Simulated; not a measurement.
# Os2Cu4Br6, LDA with spin-orbit coupling: a self-consistent calculation at fixed positions

Program: an electronic-structure code (development build), plane waves with its own PAW datasets. The cell is a known structure type with other elements put in, then strained and with its atoms displaced. It was generated, and needn't be a real material.

## Input

Lengths are in Å, energies in eV and positions fractional. Keys for the starting density, mixing and convergence are left out.

```yaml
crystal:
  lattice:
    - [4.434513, 5.576642, 0.007204]
    - [4.450578, -5.589485, -0.003287]
    - [-0.002306, -0.004939, -5.253981]
  atoms:
    - { symbol: Os, position: [0.708945, 0.354343, 0.733034] }
    - { symbol: Os, position: [0.322604, 0.664451, 0.292086] }
    - { symbol: Cu, position: [0.838154, 0.838152, 0.03594] }
    - { symbol: Cu, position: [0.152754, 0.133295, 0.447516] }
    - { symbol: Cu, position: [0.149184, 0.159979, 0.036616] }
    - { symbol: Cu, position: [0.830323, 0.853717, 0.498025] }
    - { symbol: Br, position: [0.118631, 0.90767, 0.708652] }
    - { symbol: Br, position: [0.894075, 0.085418, 0.274592] }
    - { symbol: Br, position: [0.591835, 0.844364, 0.732812] }
    - { symbol: Br, position: [0.388649, 0.162141, 0.250772] }
    - { symbol: Br, position: [0.851257, 0.603157, 0.303068] }
    - { symbol: Br, position: [0.207522, 0.383205, 0.740443] }
kpoints:
  mp_grid: { grid: [3, 3, 4], shift: [0.5, 0.5, 0.5] }
magnetization:
  noncollinear: true
  spin_orbit: true
scf:
  occupations: { method: gaussian, width: 0.0473 }
hamiltonian:
  pseudopotentials: { kind: paw_fr }
  xc: lda
basis:
  ecutwfc: 420
```

## Result

- Free energy: -64661.9690 eV per cell, -5388.4974 eV per atom (its zero depends on the PAW datasets)
- Energy extrapolated to zero smearing: -64661.9536 eV per cell
- Valence electrons: 150
- k-points at the start of the run: 18
- Spin: spinor wavefunctions, with every site's spin moment under 0.01 μB

Electrons near each atom are the smooth valence density's integral over a sphere (radii in Å: Os 1.40, Cu 1.40, Br 1.40). The spheres may overlap, only waves up to 11 Å⁻¹ are summed, and the values aren't ionic charges.

| Atom | Electrons |
|---|---|
| Os 1 | 14.14 |
| Os 2 | 14.15 |
| Cu 3 | 19.11 |
| Cu 4 | 20.40 |
| Cu 5 | 19.69 |
| Cu 6 | 20.05 |
| Br 7 | 6.50 |
| Br 8 | 7.29 |
| Br 9 | 6.30 |
| Br 10 | 6.87 |
| Br 11 | 6.38 |
| Br 12 | 6.19 |

Long-wave Fourier components of the smooth valence density, as its integral over the cell times exp(-iG·r), in electrons:

| h k l | d, Å | Re | Im |
|---|---|---|---|
| 0 1 0 | 6.962 | 33.2 | 1.66 |
| 1 0 0 | 6.943 | 33.6 | 0.86 |
| 1 -1 0 | 5.583 | 60.1 | 1.47 |
| 0 0 1 | 5.254 | -9.50 | -13.0 |
| 1 1 0 | 4.442 | -8.54 | -4.62 |
| 0 1 1 | 4.195 | 7.14 | -13.3 |
| 1 0 -1 | 4.193 | 18.4 | 6.94 |
| 0 1 -1 | 4.193 | -10.1 | 4.57 |
| 1 0 1 | 4.186 | -16.7 | -7.31 |
| 1 -1 -1 | 3.830 | -7.38 | 13.0 |
| 1 -1 1 | 3.823 | 11.4 | -12.7 |
| 0 2 0 | 3.481 | -25.1 | 0.67 |
| 2 0 0 | 3.471 | -41.1 | 2.40 |
| 1 -2 0 | 3.437 | 57.3 | 2.44 |

A later search on this cell and these settings reached a lower state, so the state above isn't the ground state.
